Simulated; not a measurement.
# Ni2Si2Ga, r2SCAN: a self-consistent calculation at fixed positions

Program: an electronic-structure code (development build), plane waves with its own PAW datasets. The cell is a known structure type with other elements put in, then strained and with its atoms displaced. It was generated, and needn't be a real material.

## Input

Lengths are in Å, energies in eV and positions fractional. Keys for the starting density, mixing and convergence are left out.

```yaml
crystal:
  lattice:
    - [-0.005393, 3.861436, 0.013351]
    - [3.812487, -0.005393, 0.000864]
    - [1.902508, 1.911963, -4.607797]
  atoms:
    - { symbol: Ni, position: [0.669449, 0.183323, 0.567686] }
    - { symbol: Ni, position: [0.23412, 0.803478, 0.469271] }
    - { symbol: Si, position: [0.361519, 0.377943, 0.26379] }
    - { symbol: Si, position: [0.608397, 0.635419, 0.778386] }
    - { symbol: Ga, position: [0.047079, 0.974492, 0.014728] }
kpoints:
  mp_grid: { grid: [5, 5, 4], shift: [0.5, 0.5, 0.0] }
magnetization:
  spin_polarized: false
scf:
  occupations: { method: fermi_dirac }
  lower_state_search: "off"
hamiltonian:
  pseudopotentials: { kind: paw }
  xc: r2scan
basis:
  ecutwfc: 500
```

## Result

- Free energy: -16758.3810 eV per cell, -3351.6762 eV per atom (its zero depends on the PAW datasets)
- Energy extrapolated to zero smearing: -16758.3393 eV per cell
- Valence electrons: 57
- k-points at the start of the run: 51
- Spin: not polarised

Electrons near each atom are the smooth valence density's integral over a sphere (radii in Å: Ni 1.38, Si 1.40, Ga 1.40). The spheres may overlap, only waves up to 11 Å⁻¹ are summed, and the values aren't ionic charges.

| Atom | Electrons |
|---|---|
| Ni 1 | 18.28 |
| Ni 2 | 18.23 |
| Si 3 | 4.09 |
| Si 4 | 4.19 |
| Ga 5 | 11.92 |

Long-wave Fourier components of the smooth valence density, as its integral over the cell times exp(-iG·r), in electrons:

| h k l | d, Å | Re | Im |
|---|---|---|---|
| 0 0 1 | 4.615 | -19.0 | 2.46 |
| 1 0 0 | 3.571 | 1.39 | -4.89 |
| 1 0 1 | 3.553 | 3.64 | -4.23 |
| 0 1 0 | 3.524 | 18.4 | 2.12 |
| 0 1 1 | 3.523 | 5.40 | 1.24 |
| 1 -1 0 | 2.717 | -15.4 | -10.2 |
| 1 1 1 | 2.709 | -14.4 | -7.77 |
| 1 0 -1 | 2.414 | 19.2 | 3.35 |
| 1 0 2 | 2.398 | 17.2 | -3.07 |
| 0 1 -1 | 2.395 | -6.94 | -0.40 |
| 0 1 2 | 2.394 | 2.67 | 0.75 |
| 1 -1 -1 | 2.346 | 29.2 | 5.92 |
| 1 1 0 | 2.342 | 26.2 | 5.65 |
| 1 -1 1 | 2.337 | 27.2 | -1.03 |

This state isn't known to be the ground state.
